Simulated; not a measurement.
# TeO2Rh2, a composed functional: a self-consistent calculation at fixed positions

Program: an electronic-structure code (development build), plane waves with its own PAW datasets. The cell is a known structure type with other elements put in, then strained and with its atoms displaced. It was generated, and needn't be a real material.

## Input

Lengths are in Å, energies in eV and positions fractional. Keys for the starting density, mixing and convergence are left out.

```yaml
crystal:
  lattice:
    - [0.012385, 3.619838, 0.034627]
    - [3.581458, 0.012385, 0.002561]
    - [1.792864, 1.761257, -5.670147]
  atoms:
    - { symbol: Te, position: [0.967505, 0.967604, 0.012879] }
    - { symbol: O, position: [0.243869, 0.786542, 0.476669] }
    - { symbol: O, position: [0.737786, 0.225914, 0.483002] }
    - { symbol: Rh, position: [0.322334, 0.326302, 0.318027] }
    - { symbol: Rh, position: [0.674095, 0.665711, 0.673323] }
kpoints:
  mp_grid: { grid: [5, 5, 3], shift: [0.5, 0.0, 0.0] }
magnetization:
  spin_polarized: false
scf:
  occupations: { method: fermi_dirac, width: 0.014 }
  lower_state_search: "off"
hamiltonian:
  pseudopotentials: { kind: paw }
  xc: { exchange: pbe, correlation: lyp }
basis:
  ecutwfc: 420
```

## Result

- Free energy: -20906.6321 eV per cell, -4181.3264 eV per atom (its zero depends on the PAW datasets)
- Energy extrapolated to zero smearing: -20906.6307 eV per cell
- Valence electrons: 62
- k-points at the start of the run: 38
- Spin: not polarised

Electrons near each atom are the smooth valence density's integral over a sphere (radii in Å: Te 1.40, O 0.95, Rh 1.40). The spheres may overlap, only waves up to 11 Å⁻¹ are summed, and the values aren't ionic charges.

| Atom | Electrons |
|---|---|
| Te 1 | 14.00 |
| O 2 | 5.70 |
| O 3 | 5.68 |
| Rh 4 | 16.55 |
| Rh 5 | 16.21 |

Long-wave Fourier components of the smooth valence density, as its integral over the cell times exp(-iG·r), in electrons:

| h k l | d, Å | Re | Im |
|---|---|---|---|
| 0 0 1 | 5.688 | -10.4 | -2.80 |
| 1 0 0 | 3.468 | -0.57 | 2.01 |
| 1 0 1 | 3.430 | -3.94 | 0.75 |
| 0 1 0 | 3.417 | 0.58 | 1.76 |
| 0 1 1 | 3.415 | -4.77 | 0.42 |
| 0 0 2 | 2.844 | 4.53 | -0.05 |
| 1 0 -1 | 2.644 | 27.2 | 1.99 |
| 0 1 -1 | 2.605 | 25.0 | 2.51 |
| 0 1 2 | 2.602 | 27.6 | 2.05 |
| 1 0 2 | 2.593 | 26.5 | 1.59 |
| 1 1 1 | 2.554 | 18.2 | 2.60 |
| 1 -1 0 | 2.537 | 18.6 | -1.00 |
| 1 1 0 | 2.343 | 4.26 | 2.67 |
| 1 -1 -1 | 2.328 | 6.49 | 0.69 |

This state isn't known to be the ground state.
